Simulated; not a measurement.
# I8Mo5Cs, PBE: a self-consistent calculation at fixed positions

Program: an electronic-structure code (development build), plane waves with its own PAW datasets. The cell is a known structure type with other elements put in, then strained and with its atoms displaced. It was generated, and needn't be a real material.

## Input

Lengths are in Å, energies in eV and positions fractional. Keys for the starting density, mixing and convergence are left out.

```yaml
crystal:
  lattice:
    - [-0.011542, 3.938137, 0.053338]
    - [10.790195, -1.998916, 0.076099]
    - [2.556603, -0.137443, -9.829529]
  atoms:
    - { symbol: I, position: [0.245148, 0.483894, 0.845859] }
    - { symbol: I, position: [0.748174, 0.513375, 0.162375] }
    - { symbol: Mo, position: [0.007231, 0.999595, 0.999008] }
    - { symbol: Mo, position: [0.288798, 0.588475, 0.336519] }
    - { symbol: Mo, position: [0.702533, 0.411839, 0.666002] }
    - { symbol: I, position: [0.559529, 0.14554, 0.838868] }
    - { symbol: I, position: [0.433982, 0.854763, 0.154768] }
    - { symbol: Mo, position: [0.345795, 0.679053, 0.988038] }
    - { symbol: Mo, position: [0.655141, 0.322296, 0.013996] }
    - { symbol: Cs, position: [0.488145, 0.996904, 0.507748] }
    - { symbol: I, position: [0.163424, 0.341024, 0.506538] }
    - { symbol: I, position: [0.845076, 0.655786, 0.488155] }
    - { symbol: I, position: [0.102582, 0.179183, 0.160888] }
    - { symbol: I, position: [0.908835, 0.821174, 0.837439] }
kpoints:
  mp_grid: { grid: [5, 2, 2], shift: [0.0, 0.0, 0.0] }
magnetization:
  spin_polarized: false
scf:
  occupations: { method: fermi_dirac }
  lower_state_search: "off"
hamiltonian:
  pseudopotentials: { kind: paw }
  xc: pbe
basis:
  ecutwfc: 420
```

## Result

- Free energy: -90547.2333 eV per cell, -6467.6595 eV per atom (its zero depends on the PAW datasets)
- Energy extrapolated to zero smearing: -90546.9076 eV per cell
- Valence electrons: 215
- k-points at the start of the run: 12
- Spin: not polarised

Electrons near each atom are the smooth valence density's integral over a sphere (radii in Å: I 1.40, Mo 1.40, Cs 1.40). The spheres may overlap, only waves up to 11 Å⁻¹ are summed, and the values aren't ionic charges.

| Atom | Electrons |
|---|---|
| I 1 | 15.15 |
| I 2 | 15.15 |
| Mo 3 | 12.61 |
| Mo 4 | 12.57 |
| Mo 5 | 12.50 |
| I 6 | 15.17 |
| I 7 | 15.18 |
| Mo 8 | 12.55 |
| Mo 9 | 12.56 |
| Cs 10 | 6.68 |
| I 11 | 15.17 |
| I 12 | 15.20 |
| I 13 | 15.20 |
| I 14 | 15.20 |

Long-wave Fourier components of the smooth valence density, as its integral over the cell times exp(-iG·r), in electrons:

| h k l | d, Å | Re | Im |
|---|---|---|---|
| 0 1 0 | 10.463 | -29.1 | -0.23 |
| 0 0 1 | 9.851 | 38.1 | -0.14 |
| 0 1 1 | 8.238 | 33.6 | 1.54 |
| 0 1 -1 | 6.436 | 12.6 | -1.26 |
| 0 2 0 | 5.231 | 4.87 | 0.68 |
| 0 2 1 | 5.168 | -18.3 | 1.11 |
| 0 1 2 | 4.942 | -15.8 | -1.13 |
| 0 0 2 | 4.925 | 20.7 | 0.38 |
| 0 2 -1 | 4.216 | 15.7 | 0.93 |
| 0 2 2 | 4.119 | 9.44 | 0.87 |
| 0 1 -2 | 4.090 | 14.2 | 2.24 |
| 1 0 0 | 3.870 | 0.09 | -2.41 |
| 1 -1 0 | 3.868 | 2.17 | -2.40 |
| 1 -1 -1 | 3.691 | -14.8 | 0.58 |

This state isn't known to be the ground state.
